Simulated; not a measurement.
# Li4, PBE: a self-consistent calculation at fixed positions

Program: an electronic-structure code (development build), plane waves with its own PAW datasets. The cell is strained, with displaced atoms. It was generated, and needn't be a real material.

## Input

Lengths are in Å, energies in eV and positions fractional. Keys for the starting density, mixing and convergence are left out.

```yaml
crystal:
  lattice:
    - [-1.740927, 1.691861, 5.077356]
    - [3.508706, 0.002591, 3.392991]
    - [0.009856, 3.415375, -0.007266]
  atoms:
    - { symbol: Li, position: [0.996701, 0.058834, 0.005172] }
    - { symbol: Li, position: [0.97953, 0.441128, 0.427942] }
    - { symbol: Li, position: [0.47754, 0.310463, 0.746259] }
    - { symbol: Li, position: [0.522226, 0.777214, 0.187981] }
kpoints:
  mp_grid: { grid: [4, 4, 6], shift: [0.0, 0.5, 0.0] }
magnetization:
  spin_polarized: false
scf:
  occupations: { method: fermi_dirac }
  lower_state_search: "off"
hamiltonian:
  pseudopotentials: { kind: paw }
  xc: pbe
basis:
  ecutwfc: 420
```

## Result

- Free energy: -818.4680 eV per cell, -204.6170 eV per atom (its zero depends on the PAW datasets)
- Energy extrapolated to zero smearing: -818.4375 eV per cell
- Valence electrons: 12
- k-points at the start of the run: 48
- Spin: not polarised

Electrons near each atom are the smooth valence density's integral over a sphere (radii in Å: Li 1.40). The spheres may overlap, only waves up to 11 Å⁻¹ are summed, and the values aren't ionic charges.

| Atom | Electrons |
|---|---|
| Li 1 | 2.52 |
| Li 2 | 2.55 |
| Li 3 | 2.49 |
| Li 4 | 2.49 |

Long-wave Fourier components of the smooth valence density, as its integral over the cell times exp(-iG·r), in electrons:

| h k l | d, Å | Re | Im |
|---|---|---|---|
| 1 0 0 | 4.866 | 0.03 | 0.36 |
| 0 1 0 | 4.421 | -0.46 | -1.53 |
| 1 1 0 | 4.303 | -0.01 | -1.81 |
| 0 0 1 | 3.230 | 0.85 | -0.72 |
| 1 0 1 | 3.216 | 0.16 | -1.06 |
| 1 1 1 | 2.799 | -0.82 | 0.96 |
| 0 1 -1 | 2.797 | 0.28 | 0.86 |
| 1 -1 0 | 2.744 | 0.71 | 1.24 |
| 2 1 0 | 2.660 | 0.81 | -1.65 |
| 0 1 1 | 2.453 | 5.71 | 0.33 |
| 1 2 0 | 2.439 | 5.03 | -1.52 |
| 1 -1 1 | 2.439 | 5.97 | 2.41 |
| 2 0 0 | 2.433 | 6.30 | 0.48 |
| 1 1 -1 | 2.411 | 5.94 | -1.90 |

This state isn't known to be the ground state.
